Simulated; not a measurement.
# Ga2Pt2Mg2, PBE0: a self-consistent calculation at fixed positions

Program: an electronic-structure code (development build), plane waves with its own PAW datasets. The cell is a known structure type with other elements put in, then strained and with its atoms displaced. It was generated, and needn't be a real material.

## Input

Lengths are in Å, energies in eV and positions fractional. Keys for the starting density, mixing and convergence are left out.

```yaml
crystal:
  lattice:
    - [4.235949, 0.022775, -0.072525]
    - [-2.09825, 3.738323, -0.032832]
    - [-0.093438, -0.102789, 5.73842]
  atoms:
    - { symbol: Ga, position: [0.328328, 0.652291, 0.744566] }
    - { symbol: Ga, position: [0.650953, 0.336052, 0.245265] }
    - { symbol: Pt, position: [0.316355, 0.664832, 0.258621] }
    - { symbol: Pt, position: [0.657376, 0.315042, 0.750741] }
    - { symbol: Mg, position: [0.997199, 0.015537, 0.003325] }
    - { symbol: Mg, position: [0.01322, 0.014211, 0.510294] }
kpoints:
  mp_grid: { grid: [3, 3, 2], shift: [0, 0, 0] }
magnetization:
  spin_polarized: false
scf:
  occupations: { method: fermi_dirac }
hamiltonian:
  pseudopotentials: { kind: paw }
  xc: pbe0
basis:
  ecutwfc: 420
```

## Result

The hybrid ran on the mesh above. Its free energy and density were then corrected to a 5×5×3 mesh, by adding the change that a PBE run showed between the two meshes.

- Free energy: -36464.4747 eV per cell, -6077.4125 eV per atom (its zero depends on the PAW datasets)
- Valence electrons: 82
- k-points at the start of the run: 10
- Spin: not polarised

Electrons near each atom are the smooth valence density's integral over a sphere (radii in Å: Ga 1.40, Pt 1.40, Mg 1.40). The spheres may overlap, only waves up to 11 Å⁻¹ are summed, and the values aren't ionic charges.

| Atom | Electrons |
|---|---|
| Ga 1 | 12.42 |
| Ga 2 | 12.39 |
| Pt 3 | 17.25 |
| Pt 4 | 17.27 |
| Mg 5 | 9.15 |
| Mg 6 | 9.20 |

Long-wave Fourier components of the smooth valence density, as its integral over the cell times exp(-iG·r), in electrons:

| h k l | d, Å | Re | Im |
|---|---|---|---|
| 0 0 1 | 5.733 | -0.81 | 0.42 |
| 0 1 0 | 3.748 | -7.26 | -2.63 |
| 1 0 0 | 3.702 | -7.40 | -2.23 |
| 1 -1 0 | 3.671 | -7.49 | 0.43 |
| 0 1 -1 | 3.190 | -4.47 | -2.20 |
| 1 0 -1 | 3.179 | 4.45 | 2.19 |
| 1 -1 -1 | 3.107 | -1.51 | -0.48 |
| 0 1 1 | 3.086 | 4.83 | -0.11 |
| 1 -1 1 | 3.076 | 2.06 | -0.10 |
| 1 0 1 | 3.046 | -3.58 | 1.52 |
| 0 0 2 | 2.867 | -24.7 | -1.10 |
| 1 0 -2 | 2.320 | 27.7 | 1.67 |
| 0 1 -2 | 2.318 | 28.8 | 0.65 |
| 1 -1 -2 | 2.272 | 28.0 | 2.31 |

This state isn't known to be the ground state.
